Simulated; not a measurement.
# Te4Se2La2, r2SCAN: a self-consistent calculation at fixed positions

Program: an electronic-structure code (development build), plane waves with its own PAW datasets. The cell is strained, with displaced atoms. It was generated, and needn't be a real material.

## Input

Lengths are in Å, energies in eV and positions fractional. Keys for the starting density, mixing and convergence are left out.

```yaml
crystal:
  lattice:
    - [4.297443, -0.011523, -0.055007]
    - [2.18279, -12.682975, -0.130509]
    - [0.05516, -0.034935, -4.331319]
  atoms:
    - { symbol: Te, position: [0.914481, 0.1317, 0.720724] }
    - { symbol: Te, position: [0.092442, 0.861202, 0.228585] }
    - { symbol: Te, position: [0.55163, 0.853956, 0.747465] }
    - { symbol: Te, position: [0.42981, 0.135954, 0.200086] }
    - { symbol: Se, position: [0.35687, 0.388033, 0.772694] }
    - { symbol: Se, position: [0.634917, 0.596763, 0.246992] }
    - { symbol: La, position: [0.192671, 0.636999, 0.704431] }
    - { symbol: La, position: [0.842856, 0.352792, 0.276912] }
kpoints:
  mp_grid: { grid: [4, 2, 4], shift: [0.0, 0.0, 0.0] }
magnetization:
  spin_polarized: false
scf:
  occupations: { method: fermi_dirac }
  lower_state_search: "off"
hamiltonian:
  pseudopotentials: { kind: paw }
  xc: r2scan
basis:
  ecutwfc: 500
```

## Result

- Free energy: -51475.4472 eV per cell, -6434.4309 eV per atom (its zero depends on the PAW datasets)
- Energy extrapolated to zero smearing: -51475.4334 eV per cell
- Valence electrons: 118
- k-points at the start of the run: 20
- Spin: not polarised

Electrons near each atom are the smooth valence density's integral over a sphere (radii in Å: Te 1.40, Se 1.40, La 1.40). The spheres may overlap, only waves up to 11 Å⁻¹ are summed, and the values aren't ionic charges.

| Atom | Electrons |
|---|---|
| Te 1 | 14.07 |
| Te 2 | 14.07 |
| Te 3 | 14.08 |
| Te 4 | 14.07 |
| Se 5 | 15.16 |
| Se 6 | 15.21 |
| La 7 | 8.16 |
| La 8 | 8.13 |

Long-wave Fourier components of the smooth valence density, as the integral over the cell of the density times exp(-iG·r), in electrons:

| h k l | d, Å | Re | Im |
|---|---|---|---|
| 0 1 0 | 12.676 | 2.34 | -0.52 |
| 0 2 0 | 6.338 | -5.25 | -0.03 |
| 0 0 1 | 4.330 | 2.12 | 0.19 |
| 1 1 0 | 4.239 | 8.23 | -2.18 |
| 1 0 0 | 4.232 | -13.2 | -2.80 |
| 0 3 0 | 4.225 | -19.4 | -0.81 |
| 0 1 1 | 4.118 | 8.16 | -0.85 |
| 0 1 -1 | 4.077 | -4.34 | -2.38 |
| 1 2 0 | 3.838 | 8.82 | 2.01 |
| 1 -1 0 | 3.822 | 10.8 | 0.73 |
| 0 2 1 | 3.602 | -12.7 | 0.00 |
| 0 2 -1 | 3.549 | 13.4 | 4.09 |
| 1 3 0 | 3.286 | -9.81 | -2.23 |
| 1 -2 0 | 3.270 | -15.7 | 1.00 |

This state isn't known to be the ground state.
